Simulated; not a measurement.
# YbGe2Al2, r2SCAN +U with spin-orbit coupling: a self-consistent calculation at fixed positions

Program: an electronic-structure code (development build), plane waves with its own PAW datasets. The cell matches entry 8101261 of the Crystallography Open Database, at 1.014 times its volume per atom.

## Input

Lengths are in Å, energies in eV and positions fractional. Keys for the starting density, mixing and convergence are left out.

```yaml
crystal:
  lattice:
    - [2.099187, 3.635895, 0.0]
    - [-2.099187, 3.635895, 0.0]
    - [0.0, 0.0, 7.087876]
  atoms:
    - { symbol: Yb, position: [0.0, 0.0, 0.0] }
    - { symbol: Ge, position: [0.3333, 0.3334, 0.74154] }
    - { symbol: Ge, position: [0.6667, 0.6666, 0.25846] }
    - { symbol: Al, position: [0.3333, 0.3334, 0.368] }
    - { symbol: Al, position: [0.6667, 0.6666, 0.632] }
kpoints:
  mp_grid: { grid: [5, 5, 3], shift: [0.0, 0.0, 0.5] }
magnetization:
  noncollinear: true
  spin_orbit: true
scf:
  occupations: { method: fermi_dirac, width: 0.0417 }
hamiltonian:
  pseudopotentials: { kind: paw_fr }
  xc: r2scan
  hubbard:
    projectors: all-electron-ortho-atomic
    sites: [{ species: Yb, l: f, u_eff: 7.2 }]
basis:
  ecutwfc: 500
```

## Result

- Free energy: -23464.7165 eV per cell, -4692.9433 eV per atom (its zero depends on the PAW datasets)
- Energy extrapolated to zero smearing: -23464.7121 eV per cell
- Valence electrons: 58
- k-points at the start of the run: 24
- Spin: spinor wavefunctions, with every site's spin moment under 0.01 μB

Electrons near each atom are the smooth valence density's integral over a sphere (radii in Å: Yb 1.40, Ge 1.40, Al 1.40). The spheres may overlap, only waves up to 11 Å⁻¹ are summed, and the values aren't ionic charges.

| Atom | Electrons |
|---|---|
| Yb 1 | 22.12 |
| Ge 2 | 13.27 |
| Ge 3 | 13.27 |
| Al 4 | 2.10 |
| Al 5 | 2.10 |

Eigenvalues of the Hubbard occupation matrices (spin and orbital together):

- Yb 1 4f: 0.99 0.99 0.99 0.99 1.00 1.00 1.00 1.00 1.00 1.00 1.00 1.00 1.00 1.00

Long-wave Fourier components of the smooth valence density, as its integral over the cell times exp(-iG·r), in electrons:

| h k l | d, Å | Re | Im |
|---|---|---|---|
| 0 0 1 | 7.088 | 17.7 | 0.00 |
| 0 1 0 | 3.636 | 6.50 | 0.00 |
| 1 0 0 | 3.636 | 6.51 | 0.00 |
| 1 1 0 | 3.636 | 6.51 | 0.00 |
| 0 0 2 | 3.544 | -3.34 | 0.00 |
| 0 1 1 | 3.235 | 35.0 | 0.00 |
| 0 1 -1 | 3.235 | 1.42 | 0.00 |
| 1 0 1 | 3.235 | 35.0 | 0.00 |
| 1 0 -1 | 3.235 | 1.41 | 0.00 |
| 1 1 1 | 3.235 | 1.41 | 0.00 |
| 1 1 -1 | 3.235 | 35.0 | 0.00 |
| 0 1 2 | 2.538 | 22.2 | 0.00 |
| 0 1 -2 | 2.538 | 24.9 | 0.00 |
| 1 0 2 | 2.538 | 22.2 | 0.00 |

This state isn't known to be the ground state.
